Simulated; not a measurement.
# Au4I4ZnAgF3, PBE: a self-consistent calculation at fixed positions

Program: an electronic-structure code (development build), plane waves with its own PAW datasets. The cell is a stack of two films. It was generated, and needn't be a real material.

## Input

Lengths are in Å, energies in eV and positions fractional. Keys for the starting density, mixing and convergence are left out.

```yaml
crystal:
  lattice:
    - [4.173837, 0.03295, -0.054593]
    - [-0.03295, -4.219298, -0.035461]
    - [-0.252055, 0.163722, 18.874813]
  atoms:
    - { symbol: Au, position: [0.078108, 0.78046, 0.198118] }
    - { symbol: Au, position: [0.09148, 0.28698, 0.606235] }
    - { symbol: Au, position: [0.591402, 0.285391, 0.2016] }
    - { symbol: Au, position: [0.594915, 0.770794, 0.603847] }
    - { symbol: I, position: [0.332226, 0.027064, 0.322945] }
    - { symbol: I, position: [0.332497, 0.037287, 0.726149] }
    - { symbol: I, position: [0.817936, 0.535812, 0.480109] }
    - { symbol: I, position: [0.827852, 0.510808, 0.078647] }
    - { symbol: Zn, position: [0.500741, 0.633104, 0.950165] }
    - { symbol: Ag, position: [0.00424, 0.159555, 0.856057] }
    - { symbol: F, position: [0.504123, 0.163121, 0.952778] }
    - { symbol: F, position: [0.013735, 0.639416, 0.950553] }
    - { symbol: F, position: [0.51342, 0.639155, 0.859804] }
kpoints:
  mp_grid: { grid: [4, 4, 1], shift: [0.5, 0.0, 0.5] }
magnetization:
  spin_polarized: false
scf:
  occupations: { method: fermi_dirac }
  lower_state_search: "off"
hamiltonian:
  pseudopotentials: { kind: paw }
  xc: pbe
basis:
  ecutwfc: 420
```

## Result

- Free energy: -95982.7268 eV per cell, -7383.2867 eV per atom (its zero depends on the PAW datasets)
- Energy extrapolated to zero smearing: -95982.7242 eV per cell
- Valence electrons: 196
- k-points at the start of the run: 8
- Spin: not polarised

Electrons near each atom are the smooth valence density's integral over a sphere (radii in Å: Au 1.40, I 1.40, Zn 1.40, Ag 1.40, F 0.96). The spheres may overlap, only waves up to 11 Å⁻¹ are summed, and the values aren't ionic charges.

| Atom | Electrons |
|---|---|
| Au 1 | 17.76 |
| Au 2 | 17.73 |
| Au 3 | 17.74 |
| Au 4 | 17.73 |
| I 5 | 15.03 |
| I 6 | 15.04 |
| I 7 | 15.02 |
| I 8 | 15.06 |
| Zn 9 | 12.06 |
| Ag 10 | 17.68 |
| F 11 | 6.68 |
| F 12 | 6.69 |
| F 13 | 6.76 |

Long-wave Fourier components of the smooth valence density, as its integral over the cell times exp(-iG·r), in electrons:

| h k l | d, Å | Re | Im |
|---|---|---|---|
| 0 0 1 | 18.868 | 10.8 | 6.78 |
| 0 0 2 | 9.434 | -5.91 | -18.6 |
| 0 0 3 | 6.289 | -12.3 | 49.5 |
| 0 0 4 | 4.717 | -15.9 | 15.0 |
| 0 1 0 | 4.218 | -5.14 | -2.42 |
| 1 0 0 | 4.172 | -1.34 | 1.77 |
| 0 1 -1 | 4.132 | -15.3 | -8.20 |
| 0 1 1 | 4.102 | -3.54 | 9.63 |
| 1 0 -1 | 4.097 | -8.35 | 4.62 |
| 1 0 1 | 4.051 | 8.79 | 4.35 |
| 0 1 -2 | 3.876 | -48.1 | 0.55 |
| 1 0 -2 | 3.854 | -5.21 | 36.5 |
| 0 1 2 | 3.826 | -37.9 | 28.9 |
| 1 0 2 | 3.779 | 18.6 | 26.9 |

This state isn't known to be the ground state.
